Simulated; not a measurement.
# Lu4In4Rh4, r2SCAN: a self-consistent calculation at fixed positions

Program: an electronic-structure code (development build), plane waves with its own PAW datasets. The cell is disordered. It was generated, and needn't be a real material.

## Input

Lengths are in Å, energies in eV and positions fractional. Keys for the starting density, mixing and convergence are left out.

```yaml
crystal:
  lattice:
    - [7.492693, 1.44418, 0.741128]
    - [0.160258, 6.160316, -0.346845]
    - [-0.817174, -0.619143, 5.87508]
  atoms:
    - { symbol: Lu, position: [0.346062, 0.438049, 0.309487] }
    - { symbol: Lu, position: [0.91421, 0.222267, 0.725223] }
    - { symbol: Lu, position: [0.888211, 0.711375, 0.612191] }
    - { symbol: Lu, position: [0.241621, 0.991274, 0.404111] }
    - { symbol: In, position: [0.582052, 0.449682, 0.951831] }
    - { symbol: In, position: [0.882027, 0.990027, 0.258133] }
    - { symbol: In, position: [0.979657, 0.393203, 0.198076] }
    - { symbol: In, position: [0.232897, 0.945686, 0.907102] }
    - { symbol: Rh, position: [0.226608, 0.508497, 0.820227] }
    - { symbol: Rh, position: [0.637996, 0.0139, 0.939975] }
    - { symbol: Rh, position: [0.595312, 0.082547, 0.509364] }
    - { symbol: Rh, position: [0.509508, 0.721237, 0.652412] }
kpoints:
  mp_grid: { grid: [3, 3, 3], shift: [0.5, 0.0, 0.0] }
magnetization:
  spin_polarized: false
scf:
  occupations: { method: fermi_dirac }
  lower_state_search: "off"
hamiltonian:
  pseudopotentials: { kind: paw }
  xc: r2scan
basis:
  ecutwfc: 500
```

## Result

- Free energy: -107083.7651 eV per cell, -8923.6471 eV per atom (its zero depends on the PAW datasets)
- Energy extrapolated to zero smearing: -107083.6378 eV per cell
- Valence electrons: 220
- k-points at the start of the run: 14
- Spin: not polarised

Electrons near each atom are the smooth valence density's integral over a sphere (radii in Å: Lu 1.40, In 1.40, Rh 1.40). The spheres may overlap, only waves up to 11 Å⁻¹ are summed, and the values aren't ionic charges.

| Atom | Electrons |
|---|---|
| Lu 1 | 22.87 |
| Lu 2 | 23.01 |
| Lu 3 | 22.91 |
| Lu 4 | 22.97 |
| In 5 | 11.61 |
| In 6 | 11.74 |
| In 7 | 11.62 |
| In 8 | 11.61 |
| Rh 9 | 16.12 |
| Rh 10 | 16.25 |
| Rh 11 | 16.24 |
| Rh 12 | 16.34 |

Long-wave Fourier components of the smooth valence density, as the integral over the cell of the density times exp(-iG·r), in electrons:

| h k l | d, Å | Re | Im |
|---|---|---|---|
| 1 0 0 | 7.497 | 0.41 | -5.56 |
| 0 1 0 | 5.965 | 12.8 | -6.63 |
| 0 0 1 | 5.883 | -27.3 | 23.2 |
| 1 1 0 | 5.207 | 4.12 | 9.30 |
| 1 0 -1 | 4.686 | 23.4 | -2.30 |
| 1 0 1 | 4.572 | -31.4 | 9.53 |
| 0 1 -1 | 4.554 | 1.93 | -11.7 |
| 1 -1 0 | 4.268 | -0.24 | 23.0 |
| 1 1 -1 | 4.231 | 0.06 | 3.46 |
| 0 1 1 | 3.899 | -29.1 | -15.6 |
| 2 0 0 | 3.748 | -5.40 | 23.9 |
| 1 1 1 | 3.634 | 26.3 | 1.70 |
| 1 -1 1 | 3.623 | -23.8 | -3.61 |
| 2 1 0 | 3.508 | -19.0 | -29.6 |

This state isn't known to be the ground state.
